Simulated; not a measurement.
# S8Tb4K2Cu2, PBE: a self-consistent calculation at fixed positions

Program: an electronic-structure code (development build), plane waves with its own PAW datasets. The cell is strained, with displaced atoms. It was generated, and needn't be a real material.

## Input

Lengths are in Å, energies in eV and positions fractional. Keys for the starting density, mixing and convergence are left out.

```yaml
crystal:
  lattice:
    - [3.91086, 0.028298, 0.118945]
    - [1.907561, -6.59819, 0.033296]
    - [-0.410987, -0.053468, -13.315376]
  atoms:
    - { symbol: S, position: [0.441586, 0.137259, 0.74859] }
    - { symbol: S, position: [0.558625, 0.86129, 0.252891] }
    - { symbol: Tb, position: [0.37171, 0.274252, 0.932871] }
    - { symbol: Tb, position: [0.633551, 0.72071, 0.434562] }
    - { symbol: Tb, position: [0.631266, 0.729784, 0.068323] }
    - { symbol: Tb, position: [0.366712, 0.270476, 0.565084] }
    - { symbol: K, position: [0.106354, 0.787687, 0.749409] }
    - { symbol: K, position: [0.902445, 0.223434, 0.249028] }
    - { symbol: Cu, position: [0.836558, 0.320565, 0.751774] }
    - { symbol: Cu, position: [0.161635, 0.672636, 0.250391] }
    - { symbol: S, position: [0.269591, 0.463729, 0.390179] }
    - { symbol: S, position: [0.753967, 0.514883, 0.88829] }
    - { symbol: S, position: [0.738122, 0.520818, 0.609911] }
    - { symbol: S, position: [0.276669, 0.468524, 0.112639] }
    - { symbol: S, position: [0.997838, 0.99954, 0.00085] }
    - { symbol: S, position: [0.994467, 0.995911, 0.502414] }
kpoints:
  mp_grid: { grid: [5, 3, 2], shift: [0.0, 0.5, 0.5] }
magnetization:
  spin_polarized: false
scf:
  occupations: { method: fermi_dirac }
  lower_state_search: "off"
hamiltonian:
  pseudopotentials: { kind: paw }
  xc: pbe
basis:
  ecutwfc: 420
```

## Result

- Free energy: -63321.6456 eV per cell, -3957.6028 eV per atom (its zero depends on the PAW datasets)
- Energy extrapolated to zero smearing: -63320.0906 eV per cell
- Valence electrons: 180
- k-points at the start of the run: 15
- Spin: not polarised

Electrons near each atom are the smooth valence density's integral over a sphere (radii in Å: S 1.32, Tb 1.40, K 1.40, Cu 1.40). The spheres may overlap, only waves up to 11 Å⁻¹ are summed, and the values aren't ionic charges.

| Atom | Electrons |
|---|---|
| S 1 | 5.54 |
| S 2 | 5.52 |
| Tb 3 | 16.99 |
| Tb 4 | 16.97 |
| Tb 5 | 16.94 |
| Tb 6 | 16.99 |
| K 7 | 7.86 |
| K 8 | 7.88 |
| Cu 9 | 18.93 |
| Cu 10 | 18.85 |
| S 11 | 5.50 |
| S 12 | 5.53 |
| S 13 | 5.50 |
| S 14 | 5.48 |
| S 15 | 5.35 |
| S 16 | 5.34 |

Long-wave Fourier components of the smooth valence density, as its integral over the cell times exp(-iG·r), in electrons:

| h k l | d, Å | Re | Im |
|---|---|---|---|
| 0 0 1 | 13.296 | -0.32 | -0.13 |
| 0 0 2 | 6.648 | -2.48 | 0.09 |
| 0 1 0 | 6.612 | -26.0 | -1.40 |
| 0 1 1 | 5.938 | 48.7 | 1.07 |
| 0 1 -1 | 5.903 | -47.8 | -1.71 |
| 0 1 2 | 4.705 | 7.49 | -1.11 |
| 0 1 -2 | 4.671 | 5.45 | 1.29 |
| 0 0 3 | 4.432 | -1.76 | 0.05 |
| 1 0 0 | 3.760 | -11.0 | 0.26 |
| 1 1 0 | 3.731 | -8.19 | 0.09 |
| 0 1 3 | 3.694 | 27.2 | -0.05 |
| 1 0 -1 | 3.677 | 10.4 | 0.05 |
| 0 1 -3 | 3.669 | -25.1 | 1.32 |
| 1 1 -1 | 3.646 | -7.22 | -0.75 |

This state isn't known to be the ground state.
